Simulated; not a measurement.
# PrTe2, a composed functional: a self-consistent calculation at fixed positions

Program: an electronic-structure code (development build), plane waves with its own PAW datasets. The system is an isolated atom, molecule or cluster in a periodic box.

## Input

Lengths are in Å, energies in eV and positions fractional. Keys for the starting density, mixing and convergence are left out.

```yaml
crystal:
  lattice:
    - [13.682812, 0.0, 0.0]
    - [0.0, 13.682812, 0.0]
    - [0.0, 0.0, 13.682812]
  atoms:
    - { symbol: Pr, position: [0.5, 0.5, 0.5] }
    - { symbol: Te, position: [0.663008138, 0.405887123, 0.375213779] }
    - { symbol: Te, position: [0.663008138, 0.594112877, 0.624786221] }
kpoints:
  mp_grid: { grid: [1, 1, 1], shift: [0.0, 0.0, 0.0] }
magnetization:
  spin_polarized: false
scf:
  occupations: { method: fermi_dirac, width: 0.0155 }
  lower_state_search: "off"
hamiltonian:
  pseudopotentials: { kind: paw }
  xc:
    exchange: { pbe: { weight: 1.0, kappa: 0.619, mu: 0.1865 } }
    correlation: pbesol
basis:
  ecutwfc: 420
```

## Result

- Free energy: -20816.3397 eV per cell, -6938.7799 eV per atom (its zero depends on the PAW datasets)
- Energy extrapolated to zero smearing: -20816.3185 eV per cell
- Valence electrons: 45
- k-points at the start of the run: 1
- Spin: not polarised

Electrons near each atom are the smooth valence density's integral over a sphere (radii in Å: Pr 1.40, Te 1.40). The spheres may overlap, only waves up to 11 Å⁻¹ are summed, and the values aren't ionic charges.

| Atom | Electrons |
|---|---|
| Pr 1 | 10.38 |
| Te 2 | 13.98 |
| Te 3 | 13.98 |

Long-wave Fourier components of the smooth valence density, as its integral over the cell times exp(-iG·r), in electrons:

| h k l | d, Å | Re | Im |
|---|---|---|---|
| 0 0 1 | 13.683 | -34.1 | 0.00 |
| 0 1 0 | 13.683 | -38.0 | 0.00 |
| 1 0 0 | 13.683 | -28.3 | 27.2 |
| 0 1 1 | 9.675 | 17.1 | 0.00 |
| 0 1 -1 | 9.675 | 41.3 | 0.00 |
| 1 0 1 | 9.675 | 22.6 | -18.7 |
| 1 0 -1 | 9.675 | 22.6 | -18.7 |
| 1 1 0 | 9.675 | 24.5 | -21.9 |
| 1 -1 0 | 9.675 | 24.5 | -21.9 |
| 1 1 1 | 7.900 | -13.7 | 5.15 |
| 1 1 -1 | 7.900 | -26.1 | 24.9 |
| 1 -1 1 | 7.900 | -26.1 | 24.9 |
| 1 -1 -1 | 7.900 | -13.7 | 5.15 |
| 0 0 2 | 6.841 | 10.5 | 0.00 |

This state isn't known to be the ground state.
